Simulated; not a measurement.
# La3Si8Al4, PBE: a self-consistent calculation at fixed positions

Program: an electronic-structure code (development build), plane waves with its own PAW datasets. The cell is a crystal's, with a point defect. It was generated, and needn't be a real material.

## Input

Lengths are in Å, energies in eV and positions fractional. Keys for the starting density, mixing and convergence are left out.

```yaml
crystal:
  lattice:
    - [6.41188, 3.692228, 0.010193]
    - [-2.161985, 3.734996, -0.007708]
    - [0.024396, -0.010175, 11.646854]
  atoms:
    - { symbol: La, position: [0.497982, 0.423244, 0.201128] }
    - { symbol: La, position: [0.006483, 0.017164, 0.797256] }
    - { symbol: La, position: [0.490008, 0.480688, 0.802971] }
    - { symbol: Si, position: [0.114984, 0.530552, 0.998158] }
    - { symbol: Si, position: [0.662206, 0.044212, 0.972737] }
    - { symbol: Si, position: [0.33912, 0.003265, 0.002364] }
    - { symbol: Si, position: [0.865614, 0.526381, 0.019346] }
    - { symbol: Si, position: [0.188371, 0.4815, 0.354801] }
    - { symbol: Si, position: [0.67208, 0.999539, 0.365223] }
    - { symbol: Si, position: [0.348462, 0.92672, 0.641117] }
    - { symbol: Si, position: [0.84869, 0.476928, 0.653527] }
    - { symbol: Al, position: [0.150594, 0.529108, 0.54445] }
    - { symbol: Al, position: [0.704684, 0.963831, 0.556214] }
    - { symbol: Al, position: [0.274843, 0.968987, 0.388238] }
    - { symbol: Al, position: [0.790915, 0.511072, 0.424455] }
kpoints:
  mp_grid: { grid: [3, 4, 2], shift: [0.0, 0.0, 0.0] }
magnetization:
  spin_polarized: false
scf:
  occupations: { method: fermi_dirac }
  lower_state_search: "off"
hamiltonian:
  pseudopotentials: { kind: paw }
  xc: pbe
basis:
  ecutwfc: 420
```

## Result

- Free energy: -25985.2348 eV per cell, -1732.3490 eV per atom (its zero depends on the PAW datasets)
- Energy extrapolated to zero smearing: -25985.1351 eV per cell
- Valence electrons: 77
- k-points at the start of the run: 14
- Spin: not polarised

Electrons near each atom are the smooth valence density's integral over a sphere (radii in Å: La 1.40, Si 1.40, Al 1.40). The spheres may overlap, only waves up to 11 Å⁻¹ are summed, and the values aren't ionic charges.

| Atom | Electrons |
|---|---|
| La 1 | 8.19 |
| La 2 | 8.21 |
| La 3 | 8.20 |
| Si 4 | 3.61 |
| Si 5 | 3.19 |
| Si 6 | 3.16 |
| Si 7 | 3.58 |
| Si 8 | 3.64 |
| Si 9 | 3.51 |
| Si 10 | 3.22 |
| Si 11 | 3.38 |
| Al 12 | 2.18 |
| Al 13 | 2.21 |
| Al 14 | 2.19 |
| Al 15 | 2.15 |

Long-wave Fourier components of the smooth valence density, as its integral over the cell times exp(-iG·r), in electrons:

| h k l | d, Å | Re | Im |
|---|---|---|---|
| 0 0 1 | 11.647 | 5.29 | 8.69 |
| 1 0 0 | 7.399 | -7.18 | -0.65 |
| 1 0 1 | 6.253 | -2.53 | 7.47 |
| 1 0 -1 | 6.237 | -1.71 | -8.33 |
| 0 0 2 | 5.823 | -6.55 | 6.41 |
| 1 0 2 | 4.582 | 6.95 | 3.78 |
| 1 0 -2 | 4.570 | 5.72 | -1.09 |
| 0 1 0 | 4.316 | -5.87 | -3.00 |
| 0 1 -1 | 4.051 | 0.20 | -7.50 |
| 0 1 1 | 4.042 | -3.50 | 3.18 |
| 0 0 3 | 3.882 | -0.70 | -3.77 |
| 1 -1 0 | 3.731 | 5.54 | -2.33 |
| 1 1 0 | 3.724 | 7.58 | 3.04 |
| 2 0 0 | 3.700 | 8.43 | 0.43 |

This state isn't known to be the ground state.
